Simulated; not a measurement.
# Ir6P6Li3Ge, PBE: a self-consistent calculation at fixed positions

Program: an electronic-structure code (development build), plane waves with its own PAW datasets. The cell is a crystal's, with a point defect. It was generated, and needn't be a real material.

## Input

Lengths are in Å, energies in eV and positions fractional. Keys for the starting density, mixing and convergence are left out.

```yaml
crystal:
  lattice:
    - [6.346895, 0.136048, 0.014677]
    - [-3.055626, 5.61357, -0.027309]
    - [0.015612, -0.024528, 6.812884]
  atoms:
    - { symbol: Ir, position: [0.110852, 0.984269, 0.163279] }
    - { symbol: Ir, position: [0.011795, 0.154323, 0.849404] }
    - { symbol: Ir, position: [0.874568, 0.869647, 0.503766] }
    - { symbol: Ir, position: [0.549087, 0.006064, 0.65867] }
    - { symbol: Ir, position: [0.987837, 0.509221, 0.313433] }
    - { symbol: Ir, position: [0.451737, 0.476398, 0.004767] }
    - { symbol: P, position: [0.242235, 0.887691, 0.453067] }
    - { symbol: P, position: [0.11099, 0.339417, 0.113335] }
    - { symbol: P, position: [0.664216, 0.777988, 0.781943] }
    - { symbol: P, position: [0.922139, 0.24439, 0.547234] }
    - { symbol: P, position: [0.341846, 0.13023, 0.886079] }
    - { symbol: P, position: [0.759394, 0.675658, 0.241369] }
    - { symbol: Li, position: [0.614906, 0.993511, 0.189575] }
    - { symbol: Li, position: [0.006783, 0.597717, 0.822289] }
    - { symbol: Li, position: [0.396378, 0.392468, 0.495716] }
    - { symbol: Ge, position: [0.397757, 0.626278, 0.281839] }
kpoints:
  mp_grid: { grid: [3, 3, 3], shift: [0.5, 0.0, 0.5] }
magnetization:
  spin_polarized: false
scf:
  occupations: { method: fermi_dirac }
  lower_state_search: "off"
hamiltonian:
  pseudopotentials: { kind: paw }
  xc: pbe
basis:
  ecutwfc: 420
```

## Result

- Free energy: -81054.5979 eV per cell, -5065.9124 eV per atom (its zero depends on the PAW datasets)
- Energy extrapolated to zero smearing: -81054.5114 eV per cell
- Valence electrons: 155
- k-points at the start of the run: 14
- Spin: not polarised

Electrons near each atom are the smooth valence density's integral over a sphere (radii in Å: Ir 1.40, P 1.39, Li 1.40, Ge 1.40). The spheres may overlap, only waves up to 11 Å⁻¹ are summed, and the values aren't ionic charges.

| Atom | Electrons |
|---|---|
| Ir 1 | 16.53 |
| Ir 2 | 16.74 |
| Ir 3 | 16.74 |
| Ir 4 | 16.57 |
| Ir 5 | 16.76 |
| Ir 6 | 16.89 |
| P 7 | 5.33 |
| P 8 | 6.83 |
| P 9 | 5.59 |
| P 10 | 5.48 |
| P 11 | 5.63 |
| P 12 | 6.05 |
| Li 13 | 2.87 |
| Li 14 | 2.47 |
| Li 15 | 2.94 |
| Ge 16 | 14.19 |

Long-wave Fourier components of the smooth valence density, as its integral over the cell times exp(-iG·r), in electrons:

| h k l | d, Å | Re | Im |
|---|---|---|---|
| 0 0 1 | 6.813 | -1.00 | -14.8 |
| 0 1 0 | 5.678 | 10.6 | 6.80 |
| 1 0 0 | 5.640 | 13.9 | -6.84 |
| 1 -1 0 | 5.441 | 23.1 | 18.1 |
| 0 1 -1 | 4.377 | -30.0 | -45.0 |
| 0 1 1 | 4.346 | 7.22 | 7.71 |
| 1 0 1 | 4.346 | -20.4 | -29.3 |
| 1 0 -1 | 4.343 | 9.18 | -7.72 |
| 1 -1 1 | 4.267 | 13.6 | -1.53 |
| 1 -1 -1 | 4.236 | 29.2 | 1.90 |
| 0 0 2 | 3.406 | -8.95 | 2.30 |
| 1 1 0 | 3.312 | 4.80 | 0.09 |
| 1 -2 0 | 3.192 | 0.32 | -10.8 |
| 2 -1 0 | 3.171 | 2.42 | -14.3 |

This state isn't known to be the ground state.
